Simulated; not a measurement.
# Cs2Cl6Pb, a composed functional: a self-consistent calculation at fixed positions

Program: an electronic-structure code (development build), plane waves with its own PAW datasets. The cell is a slab in vacuum. It was generated, and needn't be a real material.

## Input

Lengths are in Å, energies in eV and positions fractional. Keys for the starting density, mixing and convergence are left out.

```yaml
crystal:
  lattice:
    - [7.347344, 0.0, 0.0]
    - [3.66595, 6.403432, 0.0]
    - [0.0, 0.0, 20.01260809]
  atoms:
    - { symbol: Cs, position: [0.4956, 0.513113, 0.57526775] }
    - { symbol: Cs, position: [0.814787, 0.849041, 0.42473225] }
    - { symbol: Cl, position: [0.464007, 0.025743, 0.56851944] }
    - { symbol: Cl, position: [0.308055, 0.324974, 0.42567463] }
    - { symbol: Cl, position: [0.853581, 0.328116, 0.4283306] }
    - { symbol: Cl, position: [0.000755, 0.017794, 0.56576021] }
    - { symbol: Cl, position: [0.007949, 0.477383, 0.56603185] }
    - { symbol: Cl, position: [0.307401, 0.856982, 0.43083029] }
    - { symbol: Pb, position: [0.151916, 0.18831, 0.49748264] }
kpoints:
  mp_grid: { grid: [3, 3, 1], shift: [0.0, 0.5, 0.0] }
magnetization:
  spin_polarized: false
scf:
  occupations: { method: fermi_dirac }
  lower_state_search: "off"
hamiltonian:
  pseudopotentials: { kind: paw }
  xc: { exchange: { pbe: 0.75, rpw86: 0.25 }, correlation: lyp }
efield:
  axis: 3
  dipole_correction: true
basis:
  ecutwfc: 420
```

## Result

- Free energy: -29790.3817 eV per cell, -3310.0424 eV per atom (its zero depends on the PAW datasets)
- Energy extrapolated to zero smearing: -29790.3817 eV per cell
- Valence electrons: 74
- k-points at the start of the run: 5
- Spin: not polarised

Electrons near each atom are the smooth valence density's integral over a sphere (radii in Å: Cs 1.40, Cl 1.28, Pb 1.40). The spheres may overlap, only waves up to 11 Å⁻¹ are summed, and the values aren't ionic charges.

| Atom | Electrons |
|---|---|
| Cs 1 | 6.65 |
| Cs 2 | 6.65 |
| Cl 3 | 6.23 |
| Cl 4 | 6.27 |
| Cl 5 | 6.27 |
| Cl 6 | 6.23 |
| Cl 7 | 6.30 |
| Cl 8 | 6.22 |
| Pb 9 | 12.31 |

Long-wave Fourier components of the smooth valence density, as its integral over the cell times exp(-iG·r), in electrons:

| h k l | d, Å | Re | Im |
|---|---|---|---|
| 0 0 1 | 20.013 | -66.8 | -0.81 |
| 0 0 2 | 10.006 | 47.9 | 1.21 |
| 0 0 3 | 6.671 | -23.6 | -1.00 |
| 0 1 0 | 6.403 | 5.95 | -13.4 |
| 1 0 0 | 6.376 | 8.31 | -11.9 |
| 1 1 0 | 6.370 | -7.52 | -12.4 |
| 0 1 1 | 6.099 | -5.54 | 11.6 |
| 0 1 -1 | 6.099 | -6.12 | 14.3 |
| 1 0 1 | 6.075 | -7.71 | 9.99 |
| 1 0 -1 | 6.075 | -8.70 | 13.0 |
| 1 1 1 | 6.070 | 7.93 | 13.6 |
| 1 1 -1 | 6.070 | 6.68 | 10.7 |
| 0 1 2 | 5.394 | 5.03 | -9.65 |
| 0 1 -2 | 5.394 | 5.89 | -13.8 |

This state isn't known to be the ground state.
